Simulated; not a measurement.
# HoBi, a composed functional: a self-consistent calculation at fixed positions

Program: an electronic-structure code (development build), plane waves with its own PAW datasets. The cell is a known structure type with other elements put in, at an estimated volume. It was generated, and needn't be a real material.

## Input

Lengths are in Å, energies in eV and positions fractional. Keys for the starting density, mixing and convergence are left out.

```yaml
crystal:
  lattice:
    - [0.0, 3.04065, 3.04065]
    - [3.04065, 0.0, 3.04065]
    - [3.04065, 3.04065, 0.0]
  atoms:
    - { symbol: Ho, position: [0.0, 0.0, 0.0] }
    - { symbol: Bi, position: [0.5, 0.5, 0.5] }
kpoints:
  mp_grid: { grid: [5, 5, 5], shift: [0.0, 0.0, 0.0] }
magnetization:
  spin_polarized: false
scf:
  occupations: { method: fermi_dirac }
  lower_state_search: standard
hamiltonian:
  pseudopotentials: { kind: paw }
  xc: { exchange: r2scan, correlation: pbe }
basis:
  ecutwfc: 500
```

## Result

- Free energy: -23737.1384 eV per cell, -11868.5692 eV per atom (its zero depends on the PAW datasets)
- Energy extrapolated to zero smearing: -23736.9569 eV per cell
- Valence electrons: 36
- k-points at the start of the run: 63 (the crystal's symmetry wasn't imposed)
- Spin: not polarised

Electrons near each atom are the smooth valence density's integral over a sphere (radii in Å: Ho 1.40, Bi 1.40). The spheres may overlap, only waves up to 11 Å⁻¹ are summed, and the values aren't ionic charges.

| Atom | Electrons |
|---|---|
| Ho 1 | 18.91 |
| Bi 2 | 13.18 |

Long-wave Fourier components of the smooth valence density, as its integral over the cell times exp(-iG·r), in electrons:

| h k l | d, Å | Re | Im |
|---|---|---|---|
| 0 0 1 | 3.511 | 5.57 | 0.00 |
| 0 1 0 | 3.511 | 5.57 | 0.00 |
| 1 0 0 | 3.511 | 5.57 | 0.00 |
| 1 1 1 | 3.511 | 5.57 | 0.00 |
| 0 1 1 | 3.041 | 21.7 | 0.00 |
| 1 0 1 | 3.041 | 21.7 | 0.00 |
| 1 1 0 | 3.041 | 21.7 | 0.00 |
| 1 2 1 | 2.150 | 15.1 | 0.00 |
| 2 1 1 | 2.150 | 15.1 | 0.00 |
| 0 1 -1 | 2.150 | 15.1 | 0.00 |
| 1 0 -1 | 2.150 | 15.1 | 0.00 |
| 1 1 2 | 2.150 | 15.1 | 0.00 |
| 1 -1 0 | 2.150 | 15.1 | 0.00 |
| 0 1 2 | 1.834 | 4.83 | 0.00 |

This state isn't known to be the ground state.
